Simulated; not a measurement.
# Ni2SrIn2, a composed functional: a self-consistent calculation at fixed positions

Program: an electronic-structure code (development build), plane waves with its own PAW datasets. The cell is a known structure type with other elements put in, then strained and with its atoms displaced. It was generated, and needn't be a real material.

## Input

Lengths are in Å, energies in eV and positions fractional. Keys for the starting density, mixing and convergence are left out.

```yaml
crystal:
  lattice:
    - [-0.080349, 4.574852, -0.108062]
    - [4.398939, -0.080349, 0.057331]
    - [2.090038, 2.377793, -5.359298]
  atoms:
    - { symbol: Ni, position: [0.857062, 0.248589, 0.515604] }
    - { symbol: Ni, position: [0.241452, 0.72286, 0.46769] }
    - { symbol: Sr, position: [0.004862, 0.977335, 0.025939] }
    - { symbol: In, position: [0.422682, 0.382034, 0.191585] }
    - { symbol: In, position: [0.738274, 0.719942, 0.624266] }
kpoints:
  mp_grid: { grid: [4, 5, 4], shift: [0.5, 0.0, 0.0] }
magnetization:
  spin_polarized: false
scf:
  occupations: { method: fermi_dirac }
  lower_state_search: "off"
hamiltonian:
  pseudopotentials: { kind: paw }
  xc: { exchange: r2scan, correlation: pbe }
basis:
  ecutwfc: 500
```

## Result

- Free energy: -26465.5759 eV per cell, -5293.1152 eV per atom (its zero depends on the PAW datasets)
- Energy extrapolated to zero smearing: -26465.5239 eV per cell
- Valence electrons: 72
- k-points at the start of the run: 40
- Spin: not polarised

Electrons near each atom are the smooth valence density's integral over a sphere (radii in Å: Ni 1.38, Sr 1.40, In 1.40). The spheres may overlap, only waves up to 11 Å⁻¹ are summed, and the values aren't ionic charges.

| Atom | Electrons |
|---|---|
| Ni 1 | 17.90 |
| Ni 2 | 17.88 |
| Sr 3 | 8.04 |
| In 4 | 11.62 |
| In 5 | 12.08 |

Long-wave Fourier components of the smooth valence density, as its integral over the cell times exp(-iG·r), in electrons:

| h k l | d, Å | Re | Im |
|---|---|---|---|
| 0 0 1 | 5.328 | -28.9 | -5.38 |
| 1 0 1 | 4.273 | -22.2 | 1.69 |
| 1 0 0 | 4.129 | 7.61 | 1.53 |
| 0 1 0 | 4.100 | -5.03 | 3.56 |
| 0 1 1 | 4.029 | -0.49 | -2.71 |
| 1 -1 0 | 3.224 | -4.37 | 6.72 |
| 1 1 1 | 3.114 | -3.31 | -0.15 |
| 1 0 2 | 2.871 | 29.9 | 2.61 |
| 1 -1 1 | 2.824 | 23.0 | -11.1 |
| 0 1 -1 | 2.797 | 10.6 | -9.39 |
| 1 0 -1 | 2.742 | 4.90 | -8.93 |
| 0 1 2 | 2.730 | 1.92 | 5.57 |
| 1 1 2 | 2.706 | 23.6 | -2.69 |
| 1 -1 -1 | 2.698 | 25.7 | -9.92 |

This state isn't known to be the ground state.
